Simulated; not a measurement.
# ZnSbLi2, r2SCAN: a self-consistent calculation at fixed positions

Program: an electronic-structure code (development build), plane waves with its own PAW datasets. The cell is a known structure type with other elements put in, at an estimated volume, with no exact symmetry. It was generated, and needn't be a real material.

## Input

Lengths are in Å, energies in eV and positions fractional. Keys for the starting density, mixing and convergence are left out.

```yaml
crystal:
  lattice:
    - [-0.05784311, 3.22701287, 3.23303277]
    - [3.07725169, -0.07598219, 3.25117185]
    - [3.06945556, 3.23735581, -0.06818606]
  atoms:
    - { symbol: Zn, position: [0.839045, 0.734612, 0.720263] }
    - { symbol: Sb, position: [0.502291, 0.469719, 0.587041] }
    - { symbol: Li, position: [0.037322, 0.023816, 0.978055] }
    - { symbol: Li, position: [0.287523, 0.24369, 0.271775] }
kpoints:
  mp_grid: { grid: [5, 5, 5], shift: [0.0, 0.5, 0.5] }
magnetization:
  spin_polarized: false
scf:
  occupations: { method: cold, width: 0.0269 }
  lower_state_search: "off"
hamiltonian:
  pseudopotentials: { kind: paw }
  xc: r2scan
basis:
  ecutwfc: 500
```

## Result

- Free energy: -10235.7156 eV per cell, -2558.9289 eV per atom (its zero depends on the PAW datasets)
- Energy extrapolated to zero smearing: -10235.7156 eV per cell
- Valence electrons: 33
- k-points at the start of the run: 63
- Spin: not polarised

Electrons near each atom are the smooth valence density's integral over a sphere (radii in Å: Zn 1.40, Sb 1.40, Li 1.40). The spheres may overlap, only waves up to 11 Å⁻¹ are summed, and the values aren't ionic charges.

| Atom | Electrons |
|---|---|
| Zn 1 | 11.35 |
| Sb 2 | 13.30 |
| Li 3 | 2.71 |
| Li 4 | 2.84 |

Long-wave Fourier components of the smooth valence density, as its integral over the cell times exp(-iG·r), in electrons:

| h k l | d, Å | Re | Im |
|---|---|---|---|
| 0 1 0 | 3.747 | -9.11 | 4.99 |
| 0 0 1 | 3.735 | -8.91 | 12.9 |
| 1 0 0 | 3.724 | -3.91 | 5.59 |
| 1 1 1 | 3.633 | -9.50 | -3.76 |
| 1 1 0 | 3.275 | 1.37 | 5.30 |
| 1 0 1 | 3.269 | -0.06 | -1.31 |
| 0 1 1 | 3.102 | 0.35 | -5.46 |
| 0 1 -1 | 2.345 | 15.5 | 3.86 |
| 2 1 1 | 2.283 | 13.8 | -9.39 |
| 1 -1 0 | 2.274 | 15.3 | -6.23 |
| 1 0 -1 | 2.270 | 13.9 | -2.14 |
| 1 2 1 | 2.234 | 16.2 | -3.47 |
| 1 1 2 | 2.227 | 13.8 | -6.65 |
| 1 -1 1 | 1.985 | -0.46 | 8.30 |

This state isn't known to be the ground state.
